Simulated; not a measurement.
# Mn3ZnN, r2SCAN0: a self-consistent calculation at fixed positions

Program: an electronic-structure code (development build), plane waves with its own PAW datasets. The cell is strained, with displaced atoms. It was generated, and needn't be a real material.

## Input

Lengths are in Å, energies in eV and positions fractional. Keys for the starting density, mixing and convergence are left out.

```yaml
crystal:
  lattice:
    - [3.901897, -0.010258, 0.039702]
    - [-0.010258, 4.010794, 0.024975]
    - [0.039702, 0.024975, 3.902536]
  atoms:
    - { symbol: Mn, position: [0.979539, 0.515861, 0.465661], spin: 4.5 }
    - { symbol: Mn, position: [0.50946, 0.022807, 0.505611], spin: 4.5 }
    - { symbol: Mn, position: [0.499921, 0.520246, 0.985237], spin: 4.5 }
    - { symbol: Zn, position: [0.042079, 0.026183, 0.973787] }
    - { symbol: "N", position: [0.510355, 0.534851, 0.550893] }
kpoints:
  mp_grid: { grid: [5, 5, 5], shift: [0, 0, 0] }
magnetization:
  spin_polarized: true
scf:
  occupations: { method: fermi_dirac }
hamiltonian:
  pseudopotentials: { kind: paw }
  xc: r2scan0
basis:
  ecutwfc: 500
```

## Result

- Free energy: -15416.7709 eV per cell, -3083.3542 eV per atom (its zero depends on the PAW datasets)
- Energy extrapolated to zero smearing: -15416.7653 eV per cell
- Valence electrons: 62
- k-points at the start of the run: 63
- Spin: collinear
- Total spin moment of the cell: about 3.5 μB

Electrons near each atom are the smooth valence density's integral over a sphere (radii in Å: Mn 1.40, Zn 1.40, N 1.02). The spheres may overlap, only waves up to 11 Å⁻¹ are summed, and the values aren't ionic charges. The spin moments are the program's own, from other spheres that don't overlap.

| Atom | Electrons | Spin moment, μB |
|---|---|---|
| Mn 1 | 14.76 | -3.44 |
| Mn 2 | 14.64 | 3.57 |
| Mn 3 | 15.14 | 3.03 |
| Zn 4 | 11.49 | -0.08 |
| N 5 | 5.38 | -0.06 |

Long-wave Fourier components of the smooth valence density, as its integral over the cell times exp(-iG·r), in electrons:

| h k l | d, Å | Re | Im |
|---|---|---|---|
| 0 1 0 | 4.011 | -6.27 | 0.28 |
| 0 0 1 | 3.902 | -5.86 | 1.84 |
| 1 0 0 | 3.901 | -6.55 | -0.03 |
| 0 1 1 | 2.814 | 1.07 | 1.56 |
| 1 -1 0 | 2.804 | 1.61 | -2.13 |
| 1 1 0 | 2.789 | 0.72 | -3.87 |
| 1 0 1 | 2.787 | 1.75 | -7.30 |
| 0 1 -1 | 2.779 | 0.79 | -2.11 |
| 1 0 -1 | 2.731 | 0.65 | -0.99 |
| 1 1 1 | 2.295 | 29.8 | -0.55 |
| 1 -1 1 | 2.283 | 28.9 | 6.83 |
| 1 -1 -1 | 2.271 | 29.7 | -1.65 |
| 1 1 -1 | 2.244 | 27.8 | -8.78 |
| 0 2 0 | 2.005 | 30.1 | -8.55 |

This state isn't known to be the ground state.
